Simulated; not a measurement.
# KAs2Li, a composed functional: a self-consistent calculation at fixed positions

Program: an electronic-structure code (development build), plane waves with its own PAW datasets. The cell is a known structure type with other elements put in, at an estimated volume, with no exact symmetry. It was generated, and needn't be a real material.

## Input

Lengths are in Å, energies in eV and positions fractional. Keys for the starting density, mixing and convergence are left out.

```yaml
crystal:
  lattice:
    - [-0.0732706, 3.35850099, 3.33629989]
    - [3.41753203, -0.06848592, 3.3315152]
    - [3.54397875, 3.48016402, -0.19493264]
  atoms:
    - { symbol: K, position: [0.448943, 0.480709, 0.525108] }
    - { symbol: As, position: [0.292807, 0.270114, 0.191976] }
    - { symbol: As, position: [0.703591, 0.765435, 0.78519] }
    - { symbol: Li, position: [0.953215, 0.980821, 0.98067] }
kpoints:
  mp_grid: { grid: [5, 5, 4], shift: [0.5, 0.0, 0.5] }
magnetization:
  spin_polarized: false
scf:
  occupations: { method: fermi_dirac, width: 0.0144 }
  lower_state_search: "off"
hamiltonian:
  pseudopotentials: { kind: paw }
  xc: { exchange: r2scan, correlation: pbe }
basis:
  ecutwfc: 500
```

## Result

- Free energy: -11475.1687 eV per cell, -2868.7922 eV per atom (its zero depends on the PAW datasets)
- Energy extrapolated to zero smearing: -11475.1680 eV per cell
- Valence electrons: 42
- k-points at the start of the run: 50
- Spin: not polarised

Electrons near each atom are the smooth valence density's integral over a sphere (radii in Å: K 1.40, As 1.40, Li 1.40). The spheres may overlap, only waves up to 11 Å⁻¹ are summed, and the values aren't ionic charges.

| Atom | Electrons |
|---|---|
| K 1 | 8.06 |
| As 2 | 13.84 |
| As 3 | 13.84 |
| Li 4 | 2.63 |

Long-wave Fourier components of the smooth valence density, as its integral over the cell times exp(-iG·r), in electrons:

| h k l | d, Å | Re | Im |
|---|---|---|---|
| 0 0 1 | 4.174 | 2.70 | 1.78 |
| 1 0 0 | 3.982 | -10.4 | -1.40 |
| 0 1 0 | 3.978 | -4.42 | -0.44 |
| 1 1 1 | 3.871 | -4.02 | -0.61 |
| 0 1 1 | 3.513 | -13.6 | 1.13 |
| 1 0 1 | 3.449 | -14.4 | -0.08 |
| 1 1 0 | 3.423 | -13.9 | 5.32 |
| 1 0 -1 | 2.524 | 20.1 | 1.33 |
| 0 1 -1 | 2.499 | 22.1 | -1.92 |
| 1 1 2 | 2.477 | 21.9 | 2.23 |
| 1 -1 0 | 2.446 | 21.9 | 3.11 |
| 1 2 1 | 2.385 | 21.5 | 0.16 |
| 2 1 1 | 2.366 | 20.2 | 3.10 |
| 0 1 2 | 2.163 | -10.2 | 0.93 |

This state isn't known to be the ground state.
